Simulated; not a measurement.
# Mo2O2Br2, PBE: a self-consistent calculation at fixed positions

Program: an electronic-structure code (development build), plane waves with its own PAW datasets. The cell is a known structure type with other elements put in, at an estimated volume. It was generated, and needn't be a real material.

## Input

Lengths are in Å, energies in eV and positions fractional. Keys for the starting density, mixing and convergence are left out.

```yaml
crystal:
  lattice:
    - [3.849596, 0.0, 0.0]
    - [0.0, 3.849596, 0.0]
    - [0.0, 0.0, 7.246468]
  atoms:
    - { symbol: Mo, position: [0.0, 0.5, 0.16] }
    - { symbol: Mo, position: [0.5, 0.0, 0.84] }
    - { symbol: O, position: [0.0, 0.0, 0.0] }
    - { symbol: O, position: [0.5, 0.5, 0.0] }
    - { symbol: Br, position: [0.0, 0.5, 0.64] }
    - { symbol: Br, position: [0.5, 0.0, 0.36] }
kpoints:
  mp_grid: { grid: [5, 5, 3], shift: [0.5, 0.5, 0.5] }
magnetization:
  spin_polarized: false
scf:
  occupations: { method: fermi_dirac }
  lower_state_search: "off"
hamiltonian:
  pseudopotentials: { kind: paw }
  xc: pbe
basis:
  ecutwfc: 420
```

## Result

- Free energy: -16609.8187 eV per cell, -2768.3031 eV per atom (its zero depends on the PAW datasets)
- Energy extrapolated to zero smearing: -16609.6727 eV per cell
- Valence electrons: 54
- k-points at the start of the run: 12
- Spin: not polarised

Electrons near each atom are the smooth valence density's integral over a sphere (radii in Å: Mo 1.40, O 0.95, Br 1.40). The spheres may overlap, only waves up to 11 Å⁻¹ are summed, and the values aren't ionic charges.

| Atom | Electrons |
|---|---|
| Mo 1 | 12.20 |
| Mo 2 | 12.20 |
| O 3 | 5.58 |
| O 4 | 5.58 |
| Br 5 | 6.01 |
| Br 6 | 6.01 |

Long-wave Fourier components of the smooth valence density, as its integral over the cell times exp(-iG·r), in electrons:

| h k l | d, Å | Re | Im |
|---|---|---|---|
| 0 0 1 | 7.247 | 17.0 | 0.00 |
| 0 0 2 | 3.623 | 0.83 | 0.00 |
| 0 1 1 | 3.400 | 0.00 | 9.02 |
| 0 1 -1 | 3.400 | 0.00 | -9.02 |
| 1 0 1 | 3.400 | 0.00 | -9.02 |
| 1 0 -1 | 3.400 | 0.00 | 9.02 |
| 1 1 0 | 2.722 | -10.3 | 0.00 |
| 1 -1 0 | 2.722 | -10.3 | 0.00 |
| 0 1 2 | 2.638 | 0.00 | 16.1 |
| 0 1 -2 | 2.638 | 0.00 | -16.1 |
| 1 0 2 | 2.638 | 0.00 | -16.1 |
| 1 0 -2 | 2.638 | 0.00 | 16.1 |
| 1 1 1 | 2.548 | 3.45 | 0.00 |
| 1 1 -1 | 2.548 | 3.45 | 0.00 |

This state isn't known to be the ground state.
